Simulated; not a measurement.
# DyBr3Cs, PBE: a self-consistent calculation at fixed positions

Program: an electronic-structure code (development build), plane waves with its own PAW datasets. The cell is a known structure type with other elements put in, at an estimated volume. It was generated, and needn't be a real material.

## Input

Lengths are in Å, energies in eV and positions fractional. Keys for the starting density, mixing and convergence are left out.

```yaml
crystal:
  lattice:
    - [5.78608913, 0.0, 0.0]
    - [0.0, 5.78608913, 0.0]
    - [0.0, 0.0, 5.78608913]
  atoms:
    - { symbol: Dy, position: [0.0, 0.0, 0.0], spin: 5.0 }
    - { symbol: Br, position: [0.5, 0.0, 0.0] }
    - { symbol: Br, position: [0.0, 0.5, 0.0] }
    - { symbol: Br, position: [0.0, 0.0, 0.5] }
    - { symbol: Cs, position: [0.5, 0.5, 0.5] }
kpoints:
  mp_grid: { grid: [3, 3, 3], shift: [0.5, 0.5, 0.5] }
magnetization:
  spin_polarized: true
scf:
  occupations: { method: gaussian, width: 0.0559 }
hamiltonian:
  pseudopotentials: { kind: paw }
  xc: pbe
basis:
  ecutwfc: 420
```

## Result

- Free energy: -24634.8837 eV per cell, -4926.9767 eV per atom (its zero depends on the PAW datasets)
- Energy extrapolated to zero smearing: -24634.8825 eV per cell
- Valence electrons: 50
- k-points at the start of the run: 14 (the crystal's symmetry wasn't imposed)
- Spin: collinear
- Total spin moment of the cell: about 4.0 μB

Electrons near each atom are the smooth valence density's integral over a sphere (radii in Å: Dy 1.40, Br 1.40, Cs 1.40). The spheres may overlap, only waves up to 11 Å⁻¹ are summed, and the values aren't ionic charges. The spin moments are the program's own, from other spheres that don't overlap.

| Atom | Electrons | Spin moment, μB |
|---|---|---|
| Dy 1 | 17.92 | 4.06 |
| Br 2 | 6.12 | -0.01 |
| Br 3 | 6.12 | -0.01 |
| Br 4 | 6.12 | -0.01 |
| Cs 5 | 6.67 | 0.00 |

Long-wave Fourier components of the smooth valence density, as its integral over the cell times exp(-iG·r), in electrons:

| h k l | d, Å | Re | Im |
|---|---|---|---|
| 0 0 1 | 5.786 | 16.4 | 0.00 |
| 0 1 0 | 5.786 | 16.4 | 0.00 |
| 1 0 0 | 5.786 | 16.4 | 0.00 |
| 0 1 1 | 4.091 | 15.5 | 0.00 |
| 0 1 -1 | 4.091 | 15.5 | 0.00 |
| 1 0 1 | 4.091 | 15.5 | 0.00 |
| 1 0 -1 | 4.091 | 15.5 | 0.00 |
| 1 1 0 | 4.091 | 15.5 | 0.00 |
| 1 -1 0 | 4.091 | 15.5 | 0.00 |
| 1 1 1 | 3.341 | -0.34 | 0.00 |
| 1 1 -1 | 3.341 | -0.34 | 0.00 |
| 1 -1 1 | 3.341 | -0.34 | 0.00 |
| 1 -1 -1 | 3.341 | -0.34 | 0.00 |
| 0 0 2 | 2.893 | 23.3 | 0.00 |

This state isn't known to be the ground state. An open f shell has many self-consistent states, and a run often ends in a higher one.
